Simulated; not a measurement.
# Yb2Rh2O6, r2SCAN +U: a self-consistent calculation at fixed positions

Program: an electronic-structure code (development build), plane waves with its own PAW datasets. The cell is a known structure type with other elements put in, at an estimated volume. It was generated, and needn't be a real material.

## Input

Lengths are in Å, energies in eV and positions fractional. Keys for the starting density, mixing and convergence are left out.

```yaml
crystal:
  lattice:
    - [2.707843, 1.563372, 4.388319]
    - [-2.707843, 1.563372, 4.388319]
    - [0.0, -3.126745, 4.388319]
  atoms:
    - { symbol: Yb, position: [0.25, 0.25, 0.25] }
    - { symbol: Yb, position: [0.75, 0.75, 0.75] }
    - { symbol: Rh, position: [0.0, 0.0, 0.0] }
    - { symbol: Rh, position: [0.5, 0.5, 0.5] }
    - { symbol: O, position: [0.30786, 0.19204, 0.75] }
    - { symbol: O, position: [0.75, 0.30786, 0.19204] }
    - { symbol: O, position: [0.19204, 0.75, 0.30786] }
    - { symbol: O, position: [0.69214, 0.80796, 0.25] }
    - { symbol: O, position: [0.25, 0.69214, 0.80796] }
    - { symbol: O, position: [0.80796, 0.25, 0.69214] }
kpoints:
  mp_grid: { grid: [4, 4, 4], shift: [0.0, 0.0, 0.0] }
magnetization:
  spin_polarized: false
scf:
  occupations: { method: fermi_dirac, width: 0.0794 }
hamiltonian:
  pseudopotentials: { kind: paw }
  xc: r2scan
  hubbard:
    projectors: all-electron-ortho-atomic
    sites:
      - { species: Rh, l: d, u_eff: 1.42 }
      - { species: Yb, l: f, u_eff: 6.29 }
      - { species: O, l: p, u_eff: 2.12 }
basis:
  ecutwfc: 500
```

## Result

- Free energy: -43847.8165 eV per cell, -4384.7817 eV per atom (its zero depends on the PAW datasets)
- Energy extrapolated to zero smearing: -43847.6835 eV per cell
- Valence electrons: 118
- k-points at the start of the run: 36 (the crystal's symmetry wasn't imposed)
- Spin: not polarised

Electrons near each atom are the smooth valence density's integral over a sphere (radii in Å: Yb 1.40, Rh 1.40, O 0.95). The spheres may overlap, only waves up to 11 Å⁻¹ are summed, and the values aren't ionic charges.

| Atom | Electrons |
|---|---|
| Yb 1 | 22.01 |
| Yb 2 | 22.01 |
| Rh 3 | 17.28 |
| Rh 4 | 17.27 |
| O 5 | 5.82 |
| O 6 | 5.83 |
| O 7 | 5.82 |
| O 8 | 5.82 |
| O 9 | 5.83 |
| O 10 | 5.82 |

Eigenvalues of the Hubbard occupation matrices (for one spin):

- Yb 1 4f: 0.88 0.99 1.00 1.00 1.00 1.00 1.00
- Yb 2 4f: 0.88 0.99 1.00 1.00 1.00 1.00 1.00
- Rh 3 4d: 0.43 0.43 0.89 0.94 0.94
- Rh 4 4d: 0.43 0.43 0.89 0.94 0.94
- O 5 2p: 0.73 0.87 0.89
- O 6 2p: 0.73 0.87 0.89
- O 7 2p: 0.73 0.87 0.89
- O 8 2p: 0.73 0.87 0.89
- O 9 2p: 0.73 0.87 0.89
- O 10 2p: 0.73 0.87 0.89

Long-wave Fourier components of the smooth valence density, as its integral over the cell times exp(-iG·r), in electrons:

| h k l | d, Å | Re | Im |
|---|---|---|---|
| 0 1 1 | 3.820 | -3.61 | 0.00 |
| 1 0 1 | 3.820 | -3.61 | 0.00 |
| 1 1 0 | 3.820 | -3.61 | 0.00 |
| 1 -1 0 | 2.708 | 40.6 | 0.00 |
| 0 1 -1 | 2.708 | 40.6 | 0.00 |
| 1 0 -1 | 2.708 | 40.6 | 0.00 |
| 1 2 1 | 2.694 | 42.7 | 0.00 |
| 2 1 1 | 2.694 | 42.7 | 0.00 |
| 1 1 2 | 2.694 | 42.7 | 0.00 |
| 0 2 1 | 2.304 | 10.1 | 0.00 |
| 2 0 1 | 2.304 | -10.1 | 0.00 |
| 0 1 2 | 2.304 | -10.1 | 0.00 |
| 1 0 2 | 2.304 | 10.1 | 0.00 |
| 1 2 0 | 2.304 | -10.1 | 0.00 |

This state isn't known to be the ground state.
